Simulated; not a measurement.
# Bi2IO4Gd, PBE: a self-consistent calculation at fixed positions

Program: an electronic-structure code (development build), plane waves with its own PAW datasets. The cell is a known structure type with other elements put in, at an estimated volume. It was generated, and needn't be a real material.

## Input

Lengths are in Å, energies in eV and positions fractional. Keys for the starting density, mixing and convergence are left out.

```yaml
crystal:
  lattice:
    - [3.92189206, 0.0, 0.0]
    - [0.0, 3.92189206, 0.0]
    - [0.0, 0.0, 9.66875449]
  atoms:
    - { symbol: Bi, position: [0.5, 0.5, 0.7428] }
    - { symbol: Bi, position: [0.5, 0.5, 0.2572] }
    - { symbol: I, position: [0.0, 0.0, 0.5] }
    - { symbol: O, position: [0.5, 0.0, 0.86] }
    - { symbol: O, position: [0.0, 0.5, 0.86] }
    - { symbol: O, position: [0.5, 0.0, 0.14] }
    - { symbol: O, position: [0.0, 0.5, 0.14] }
    - { symbol: Gd, position: [0.0, 0.0, 0.0] }
kpoints:
  mp_grid: { grid: [5, 5, 2], shift: [0.0, 0.0, 0.0] }
magnetization:
  spin_polarized: true
scf:
  occupations: { method: fermi_dirac }
hamiltonian:
  pseudopotentials: { kind: paw }
  xc: pbe
basis:
  ecutwfc: 420
```

## Result

- Free energy: -43913.0400 eV per cell, -5489.1300 eV per atom (its zero depends on the PAW datasets)
- Energy extrapolated to zero smearing: -43913.0399 eV per cell
- Valence electrons: 89
- k-points at the start of the run: 12
- Spin: collinear
- Total spin moment of the cell: about 7.0 μB

Electrons near each atom are the smooth valence density's integral over a sphere (radii in Å: Bi 1.40, I 1.40, O 0.95, Gd 1.40). The spheres may overlap, only waves up to 11 Å⁻¹ are summed, and the values aren't ionic charges. The spin moments are the program's own, from other spheres that don't overlap.

| Atom | Electrons | Spin moment, μB |
|---|---|---|
| Bi 1 | 12.69 | 0.00 |
| Bi 2 | 12.69 | 0.00 |
| I 3 | 15.12 | 0.00 |
| O 4 | 5.69 | 0.01 |
| O 5 | 5.69 | 0.01 |
| O 6 | 5.69 | 0.01 |
| O 7 | 5.69 | 0.01 |
| Gd 8 | 15.80 | 6.82 |

Long-wave Fourier components of the smooth valence density, as its integral over the cell times exp(-iG·r), in electrons:

| h k l | d, Å | Re | Im |
|---|---|---|---|
| 0 0 1 | 9.669 | 14.5 | 0.00 |
| 0 0 2 | 4.834 | 1.34 | 0.00 |
| 0 1 0 | 3.922 | 5.33 | 0.00 |
| 1 0 0 | 3.922 | 5.33 | 0.00 |
| 0 1 1 | 3.634 | 1.31 | 0.00 |
| 0 1 -1 | 3.634 | 1.31 | 0.00 |
| 1 0 1 | 3.634 | 1.31 | 0.00 |
| 1 0 -1 | 3.634 | 1.31 | 0.00 |
| 0 0 3 | 3.223 | -13.9 | 0.00 |
| 0 1 2 | 3.046 | 36.7 | 0.00 |
| 0 1 -2 | 3.046 | 36.7 | 0.00 |
| 1 0 2 | 3.046 | 36.7 | 0.00 |
| 1 0 -2 | 3.046 | 36.7 | 0.00 |
| 1 1 0 | 2.773 | 16.3 | 0.00 |

This state isn't known to be the ground state.
